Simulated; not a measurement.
# Br12Ni4, PBE: a self-consistent calculation at fixed positions

Program: an electronic-structure code (development build), plane waves with its own PAW datasets. The cell is a known structure type with other elements put in, at an estimated volume. It was generated, and needn't be a real material.

## Input

Lengths are in Å, energies in eV and positions fractional. Keys for the starting density, mixing and convergence are left out.

```yaml
crystal:
  lattice:
    - [-3.660456, 5.166773, 0.0]
    - [3.660456, 0.0, 10.965566]
    - [3.660456, 5.166773, 0.0]
  atoms:
    - { symbol: Br, position: [0.2784, 0.0746, 0.4476] }
    - { symbol: Br, position: [0.7962, 0.0746, 0.9778] }
    - { symbol: Br, position: [0.9778, 0.4254, 0.7962] }
    - { symbol: Br, position: [0.4476, 0.4254, 0.2784] }
    - { symbol: Br, position: [0.7216, 0.9254, 0.5524] }
    - { symbol: Br, position: [0.2038, 0.9254, 0.0222] }
    - { symbol: Br, position: [0.0222, 0.5746, 0.2038] }
    - { symbol: Br, position: [0.5524, 0.5746, 0.7216] }
    - { symbol: Ni, position: [0.04164, 0.08328, 0.20836] }
    - { symbol: Ni, position: [0.20836, 0.41672, 0.04164] }
    - { symbol: Ni, position: [0.95836, 0.91672, 0.79164] }
    - { symbol: Ni, position: [0.79164, 0.58328, 0.95836] }
    - { symbol: Br, position: [0.3445, 0.25, 0.9055] }
    - { symbol: Br, position: [0.9055, 0.25, 0.3445] }
    - { symbol: Br, position: [0.6555, 0.75, 0.0945] }
    - { symbol: Br, position: [0.0945, 0.75, 0.6555] }
kpoints:
  mp_grid: { grid: [3, 2, 3], shift: [0.5, 0.5, 0.5] }
magnetization:
  spin_polarized: false
scf:
  occupations: { method: fermi_dirac }
  lower_state_search: "off"
hamiltonian:
  pseudopotentials: { kind: paw }
  xc: pbe
basis:
  ecutwfc: 420
```

## Result

- Free energy: -56761.1831 eV per cell, -3547.5739 eV per atom (its zero depends on the PAW datasets)
- Energy extrapolated to zero smearing: -56760.8528 eV per cell
- Valence electrons: 156
- k-points at the start of the run: 6
- Spin: not polarised

Electrons near each atom are the smooth valence density's integral over a sphere (radii in Å: Br 1.40, Ni 1.38). The spheres may overlap, only waves up to 11 Å⁻¹ are summed, and the values aren't ionic charges.

| Atom | Electrons |
|---|---|
| Br 1 | 6.00 |
| Br 2 | 6.00 |
| Br 3 | 6.00 |
| Br 4 | 6.00 |
| Br 5 | 6.00 |
| Br 6 | 6.00 |
| Br 7 | 6.00 |
| Br 8 | 6.00 |
| Ni 9 | 17.49 |
| Ni 10 | 17.49 |
| Ni 11 | 17.49 |
| Ni 12 | 17.49 |
| Br 13 | 6.03 |
| Br 14 | 6.03 |
| Br 15 | 6.03 |
| Br 16 | 6.03 |

Long-wave Fourier components of the smooth valence density, as its integral over the cell times exp(-iG·r), in electrons:

| h k l | d, Å | Re | Im |
|---|---|---|---|
| 0 0 1 | 5.764 | 44.8 | 0.00 |
| 0 1 1 | 5.764 | -44.8 | 0.00 |
| 1 0 0 | 5.764 | 44.8 | 0.00 |
| 1 -1 0 | 5.764 | 44.8 | 0.00 |
| 0 2 0 | 5.483 | 36.4 | 0.00 |
| 1 1 1 | 4.674 | -33.3 | 0.00 |
| 1 -1 1 | 4.674 | 33.3 | 0.00 |
| 0 1 -1 | 4.626 | 2.86 | 0.00 |
| 0 2 1 | 4.626 | -2.86 | 0.00 |
| 1 1 0 | 4.626 | -2.86 | 0.00 |
| 1 -2 0 | 4.626 | -2.86 | 0.00 |
| 0 2 -1 | 3.535 | 34.8 | 0.00 |
| 0 3 1 | 3.535 | -34.8 | 0.00 |
| 1 2 0 | 3.535 | 34.8 | 0.00 |

This state isn't known to be the ground state.
